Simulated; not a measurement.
# Zr2, r2SCAN: a self-consistent calculation at fixed positions

Program: an electronic-structure code (development build), plane waves with its own PAW datasets. The cell is a known structure type with other elements put in, at an estimated volume. It was generated, and needn't be a real material.

## Input

Lengths are in Å, energies in eV and positions fractional. Keys for the starting density, mixing and convergence are left out.

```yaml
crystal:
  lattice:
    - [1.536459, 2.661222, 0.0]
    - [-1.536459, 2.661222, 0.0]
    - [0.0, 0.0, 4.861953]
  atoms:
    - { symbol: Zr, position: [0.33333, 0.33334, 0.25] }
    - { symbol: Zr, position: [0.66666, 0.66667, 0.75] }
kpoints:
  mp_grid: { grid: [7, 7, 4], shift: [0.0, 0.0, 0.5] }
magnetization:
  spin_polarized: false
scf:
  occupations: { method: fermi_dirac, width: 0.1222 }
  lower_state_search: "off"
hamiltonian:
  pseudopotentials: { kind: paw }
  xc: r2scan
basis:
  ecutwfc: 500
```

## Result

- Free energy: -8389.6416 eV per cell, -4194.8208 eV per atom (its zero depends on the PAW datasets)
- Energy extrapolated to zero smearing: -8389.5939 eV per cell
- Valence electrons: 24
- k-points at the start of the run: 16
- Spin: not polarised

Electrons near each atom are the smooth valence density's integral over a sphere (radii in Å: Zr 1.40). The spheres may overlap, only waves up to 11 Å⁻¹ are summed, and the values aren't ionic charges.

| Atom | Electrons |
|---|---|
| Zr 1 | 10.31 |
| Zr 2 | 10.31 |

Long-wave Fourier components of the smooth valence density, as its integral over the cell times exp(-iG·r), in electrons:

| h k l | d, Å | Re | Im |
|---|---|---|---|
| 1 1 0 | 2.661 | -5.11 | 0.00 |
| 0 1 0 | 2.661 | -5.11 | 0.00 |
| 1 0 0 | 2.661 | -5.11 | 0.00 |
| 0 0 2 | 2.431 | -8.90 | 0.00 |
| 0 1 1 | 2.334 | -7.16 | 0.00 |
| 0 1 -1 | 2.334 | 7.16 | 0.00 |
| 1 0 1 | 2.334 | -7.16 | 0.00 |
| 1 0 -1 | 2.334 | 7.16 | 0.00 |
| 1 1 1 | 2.334 | 7.16 | 0.00 |
| 1 1 -1 | 2.334 | -7.16 | 0.00 |
| 0 1 2 | 1.795 | 2.58 | 0.00 |
| 0 1 -2 | 1.795 | 2.58 | 0.00 |
| 1 0 2 | 1.795 | 2.58 | 0.00 |
| 1 0 -2 | 1.795 | 2.58 | 0.00 |

This state isn't known to be the ground state.
